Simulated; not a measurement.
# MgPtYbSn, PBE: a self-consistent calculation at fixed positions

Program: an electronic-structure code (development build), plane waves with its own PAW datasets. The cell is a known structure type with other elements put in, then strained and with its atoms displaced. It was generated, and needn't be a real material.

## Input

Lengths are in Å, energies in eV and positions fractional. Keys for the starting density, mixing and convergence are left out.

```yaml
crystal:
  lattice:
    - [0.088434, 3.275633, 3.169758]
    - [3.393412, -0.05744, 3.315631]
    - [3.339758, 3.367853, -0.003786]
  atoms:
    - { symbol: Mg, position: [0.5311, 0.440642, 0.517984] }
    - { symbol: Pt, position: [0.227848, 0.348198, 0.240295] }
    - { symbol: Yb, position: [0.846918, 0.69295, 0.762487] }
    - { symbol: Sn, position: [0.99296, 0.033741, 0.981647] }
kpoints:
  mp_grid: { grid: [5, 5, 5], shift: [0.5, 0.5, 0.0] }
magnetization:
  spin_polarized: false
scf:
  occupations: { method: fermi_dirac }
  lower_state_search: "off"
hamiltonian:
  pseudopotentials: { kind: paw }
  xc: pbe
basis:
  ecutwfc: 420
```

## Result

- Free energy: -34266.8133 eV per cell, -8566.7033 eV per atom (its zero depends on the PAW datasets)
- Energy extrapolated to zero smearing: -34266.7899 eV per cell
- Valence electrons: 66
- k-points at the start of the run: 63
- Spin: not polarised

Electrons near each atom are the smooth valence density's integral over a sphere (radii in Å: Mg 1.40, Pt 1.40, Yb 1.40, Sn 1.40). The spheres may overlap, only waves up to 11 Å⁻¹ are summed, and the values aren't ionic charges.

| Atom | Electrons |
|---|---|
| Mg 1 | 9.35 |
| Pt 2 | 17.12 |
| Yb 3 | 22.49 |
| Sn 4 | 12.58 |

Long-wave Fourier components of the smooth valence density, as its integral over the cell times exp(-iG·r), in electrons:

| h k l | d, Å | Re | Im |
|---|---|---|---|
| 0 1 0 | 3.916 | -12.1 | 1.76 |
| 0 0 1 | 3.829 | 4.21 | 7.50 |
| 1 1 1 | 3.825 | 1.23 | -6.69 |
| 1 0 0 | 3.689 | 14.3 | 4.26 |
| 1 0 1 | 3.348 | -9.30 | 7.92 |
| 0 1 1 | 3.320 | -10.8 | 2.50 |
| 1 1 0 | 3.240 | -11.2 | 9.47 |
| 0 1 -1 | 2.383 | 30.9 | 1.58 |
| 1 1 2 | 2.371 | 33.2 | -8.30 |
| 1 2 1 | 2.371 | 30.0 | -5.66 |
| 1 -1 0 | 2.343 | 25.1 | -7.56 |
| 2 1 1 | 2.277 | 27.6 | -13.8 |
| 1 0 -1 | 2.270 | 31.5 | -7.15 |
| 1 -1 1 | 2.039 | 15.7 | 7.33 |

This state isn't known to be the ground state.
